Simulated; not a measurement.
# K4O5Rb2Fe2, a composed functional: a self-consistent calculation at fixed positions

Program: an electronic-structure code (development build), plane waves with its own PAW datasets. The cell is a known structure type with other elements put in, at an estimated volume. It was generated, and needn't be a real material.

## Input

Lengths are in Å, energies in eV and positions fractional. Keys for the starting density, mixing and convergence are left out.

```yaml
crystal:
  lattice:
    - [3.493961, 5.623232, 0.0]
    - [3.493961, -5.623232, 0.0]
    - [0.212285, 0.0, -6.908598]
  atoms:
    - { symbol: K, position: [0.7781, 0.2219, 0.0] }
    - { symbol: K, position: [0.2219, 0.7781, 0.0] }
    - { symbol: O, position: [0.5715, 0.8597, 0.7742] }
    - { symbol: O, position: [0.1403, 0.4285, 0.2258] }
    - { symbol: O, position: [0.4285, 0.1403, 0.2258] }
    - { symbol: O, position: [0.8597, 0.5715, 0.7742] }
    - { symbol: Rb, position: [0.3285, 0.3285, 0.8064] }
    - { symbol: Rb, position: [0.6715, 0.6715, 0.1936] }
    - { symbol: Fe, position: [0.1931, 0.1931, 0.3183] }
    - { symbol: Fe, position: [0.8069, 0.8069, 0.6817] }
    - { symbol: O, position: [0.0, 0.0, 0.5] }
    - { symbol: K, position: [0.2455, 0.7545, 0.5] }
    - { symbol: K, position: [0.7545, 0.2455, 0.5] }
kpoints:
  mp_grid: { grid: [3, 3, 3], shift: [0.5, 0.5, 0.0] }
magnetization:
  spin_polarized: false
scf:
  occupations: { method: fermi_dirac }
  lower_state_search: "off"
hamiltonian:
  pseudopotentials: { kind: paw }
  xc: { exchange: r2scan, correlation: pbesol }
basis:
  ecutwfc: 500
```

## Result

- Free energy: -24582.5966 eV per cell, -1890.9690 eV per atom (its zero depends on the PAW datasets)
- Energy extrapolated to zero smearing: -24582.4323 eV per cell
- Valence electrons: 116
- k-points at the start of the run: 10
- Spin: not polarised

Electrons near each atom are the smooth valence density's integral over a sphere (radii in Å: K 1.40, O 0.95, Rb 1.40, Fe 1.40). The spheres may overlap, only waves up to 11 Å⁻¹ are summed, and the values aren't ionic charges.

| Atom | Electrons |
|---|---|
| K 1 | 7.91 |
| K 2 | 7.91 |
| O 3 | 5.64 |
| O 4 | 5.64 |
| O 5 | 5.64 |
| O 6 | 5.64 |
| Rb 7 | 7.47 |
| Rb 8 | 7.47 |
| Fe 9 | 16.44 |
| Fe 10 | 16.44 |
| O 11 | 5.69 |
| K 12 | 7.87 |
| K 13 | 7.87 |

Long-wave Fourier components of the smooth valence density, as its integral over the cell times exp(-iG·r), in electrons:

| h k l | d, Å | Re | Im |
|---|---|---|---|
| 0 0 1 | 6.909 | -9.40 | 0.00 |
| 0 1 0 | 5.934 | 9.15 | 0.00 |
| 1 0 0 | 5.934 | 9.15 | 0.00 |
| 1 -1 0 | 5.623 | 14.2 | 0.00 |
| 0 1 1 | 4.560 | -36.0 | 0.00 |
| 1 0 1 | 4.560 | -36.0 | 0.00 |
| 0 1 -1 | 4.444 | 16.5 | 0.00 |
| 1 0 -1 | 4.444 | 16.5 | 0.00 |
| 1 -1 1 | 4.361 | -12.5 | 0.00 |
| 1 -1 -1 | 4.361 | -12.5 | 0.00 |
| 1 1 0 | 3.492 | -14.3 | 0.00 |
| 0 0 2 | 3.454 | -14.6 | 0.00 |
| 1 -2 0 | 3.303 | 6.16 | 0.00 |
| 2 -1 0 | 3.303 | 6.16 | 0.00 |

This state isn't known to be the ground state.
